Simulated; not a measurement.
# S2Cl8Br4, a composed functional: a self-consistent calculation at fixed positions

Program: an electronic-structure code (development build), plane waves with its own PAW datasets. The cell is a known structure type with other elements put in, then strained and with its atoms displaced. It was generated, and needn't be a real material.

## Input

Lengths are in Å, energies in eV and positions fractional. Keys for the starting density, mixing and convergence are left out.

```yaml
crystal:
  lattice:
    - [-0.037532, 6.432617, -0.043833]
    - [7.466372, -3.260911, 0.168553]
    - [0.830392, 0.041882, -6.828008]
  atoms:
    - { symbol: S, position: [0.9303, 0.000509, 0.751542] }
    - { symbol: S, position: [0.066597, 0.007504, 0.266502] }
    - { symbol: Cl, position: [0.319625, 0.828509, 0.910657] }
    - { symbol: Cl, position: [0.475482, 0.174217, 0.576632] }
    - { symbol: Cl, position: [0.70251, 0.181533, 0.084251] }
    - { symbol: Cl, position: [0.51743, 0.817596, 0.429742] }
    - { symbol: Cl, position: [0.150572, 0.433059, 0.673466] }
    - { symbol: Cl, position: [0.691051, 0.560623, 0.816899] }
    - { symbol: Cl, position: [0.855839, 0.549712, 0.3281] }
    - { symbol: Cl, position: [0.310758, 0.444468, 0.171529] }
    - { symbol: Br, position: [0.323288, 0.218733, 0.913014] }
    - { symbol: Br, position: [0.084203, 0.780522, 0.581193] }
    - { symbol: Br, position: [0.699185, 0.779952, 0.092171] }
    - { symbol: Br, position: [0.888977, 0.197143, 0.422405] }
kpoints:
  mp_grid: { grid: [3, 3, 3], shift: [0.0, 0.0, 0.5] }
magnetization:
  spin_polarized: false
scf:
  occupations: { method: methfessel_paxton, width: 0.2579 }
  lower_state_search: "off"
hamiltonian:
  pseudopotentials: { kind: paw }
  xc: { exchange: { rpbe: 0.68, b88: 0.32 }, correlation: lda }
basis:
  ecutwfc: 420
```

## Result

- Free energy: -21968.3495 eV per cell, -1569.1678 eV per atom (its zero depends on the PAW datasets)
- Energy extrapolated to zero smearing: -21968.3524 eV per cell
- Valence electrons: 96
- k-points at the start of the run: 14
- Spin: not polarised

Electrons near each atom are the smooth valence density's integral over a sphere (radii in Å: S 1.32, Cl 1.28, Br 1.40). The spheres may overlap, only waves up to 11 Å⁻¹ are summed, and the values aren't ionic charges.

| Atom | Electrons |
|---|---|
| S 1 | 4.91 |
| S 2 | 4.93 |
| Cl 3 | 6.08 |
| Cl 4 | 6.10 |
| Cl 5 | 6.09 |
| Cl 6 | 6.08 |
| Cl 7 | 6.07 |
| Cl 8 | 6.07 |
| Cl 9 | 6.07 |
| Cl 10 | 6.07 |
| Br 11 | 5.75 |
| Br 12 | 5.75 |
| Br 13 | 5.76 |
| Br 14 | 5.80 |

Long-wave Fourier components of the smooth valence density, as its integral over the cell times exp(-iG·r), in electrons:

| h k l | d, Å | Re | Im |
|---|---|---|---|
| 0 1 0 | 7.410 | 3.13 | -0.49 |
| 0 0 1 | 6.843 | -1.62 | 0.60 |
| 1 -1 0 | 5.929 | 3.21 | 0.41 |
| 1 0 0 | 5.872 | 0.12 | 0.99 |
| 0 1 1 | 5.302 | -1.22 | -0.15 |
| 0 1 -1 | 4.791 | -0.52 | -0.58 |
| 1 0 1 | 4.576 | -0.29 | -0.74 |
| 1 -1 -1 | 4.545 | 0.67 | -0.11 |
| 1 -1 1 | 4.420 | 13.1 | 0.32 |
| 1 0 -1 | 4.345 | -15.4 | 0.63 |
| 1 -2 0 | 3.943 | -3.18 | 0.15 |
| 1 1 0 | 3.893 | -2.12 | 0.19 |
| 0 2 0 | 3.705 | -3.92 | -0.66 |
| 1 -2 -1 | 3.529 | 0.05 | 0.47 |

This state isn't known to be the ground state.
